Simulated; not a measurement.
# Sn2Er2Pt4, r2SCAN: a self-consistent calculation at fixed positions

Program: an electronic-structure code (development build), plane waves with its own PAW datasets. The cell is strained, with displaced atoms. It was generated, and needn't be a real material.

## Input

Lengths are in Å, energies in eV and positions fractional. Keys for the starting density, mixing and convergence are left out.

```yaml
crystal:
  lattice:
    - [2.34378, 3.880136, 0.082776]
    - [-2.216029, 3.806379, 0.033374]
    - [0.098178, 0.133269, 8.924317]
  atoms:
    - { symbol: Sn, position: [0.980065, 0.018524, 0.983442] }
    - { symbol: Sn, position: [0.989572, 0.986632, 0.499635] }
    - { symbol: Er, position: [0.314251, 0.357684, 0.253941], spin: 3.0 }
    - { symbol: Er, position: [0.687893, 0.670086, 0.755076], spin: 3.0 }
    - { symbol: Pt, position: [0.363032, 0.29858, 0.586137] }
    - { symbol: Pt, position: [0.644966, 0.685275, 0.095552] }
    - { symbol: Pt, position: [0.348046, 0.353334, 0.909032] }
    - { symbol: Pt, position: [0.679663, 0.657397, 0.40107] }
kpoints:
  mp_grid: { grid: [5, 5, 2], shift: [0.5, 0.0, 0.5] }
magnetization:
  spin_polarized: true
scf:
  occupations: { method: fermi_dirac }
hamiltonian:
  pseudopotentials: { kind: paw }
  xc: r2scan
basis:
  ecutwfc: 500
```

## Result

- Free energy: -86431.7625 eV per cell, -10803.9703 eV per atom (its zero depends on the PAW datasets)
- Energy extrapolated to zero smearing: -86431.6889 eV per cell
- Valence electrons: 144
- k-points at the start of the run: 25
- Spin: collinear
- Total spin moment of the cell: about 6.0 μB

Electrons near each atom are the smooth valence density's integral over a sphere (radii in Å: Sn 1.40, Er 1.40, Pt 1.40). The spheres may overlap, only waves up to 11 Å⁻¹ are summed, and the values aren't ionic charges. The spin moments are the program's own, from other spheres that don't overlap.

| Atom | Electrons | Spin moment, μB |
|---|---|---|
| Sn 1 | 12.45 | 0.00 |
| Sn 2 | 12.47 | 0.00 |
| Er 3 | 19.90 | 2.96 |
| Er 4 | 19.89 | 2.95 |
| Pt 5 | 17.15 | 0.00 |
| Pt 6 | 17.13 | 0.00 |
| Pt 7 | 17.18 | 0.00 |
| Pt 8 | 17.17 | 0.00 |

Long-wave Fourier components of the smooth valence density, as its integral over the cell times exp(-iG·r), in electrons:

| h k l | d, Å | Re | Im |
|---|---|---|---|
| 0 0 1 | 8.920 | 0.01 | -0.24 |
| 0 0 2 | 4.460 | 8.02 | 4.83 |
| 1 0 0 | 3.976 | -23.7 | 3.61 |
| 0 1 0 | 3.865 | -23.3 | 1.34 |
| 1 1 0 | 3.841 | -22.9 | 4.22 |
| 1 0 1 | 3.678 | -8.00 | 0.34 |
| 1 0 -1 | 3.587 | 5.53 | -0.56 |
| 1 1 1 | 3.566 | 4.72 | -1.24 |
| 0 1 -1 | 3.550 | 0.32 | -2.28 |
| 0 1 1 | 3.542 | -3.76 | 5.77 |
| 1 1 -1 | 3.490 | 0.66 | -1.70 |
| 1 0 2 | 3.019 | 16.5 | 3.68 |
| 0 0 3 | 2.973 | -1.02 | 3.12 |
| 1 1 2 | 2.954 | 22.5 | 4.38 |

This state isn't known to be the ground state. An open f shell has many self-consistent states, and a run often ends in a higher one.
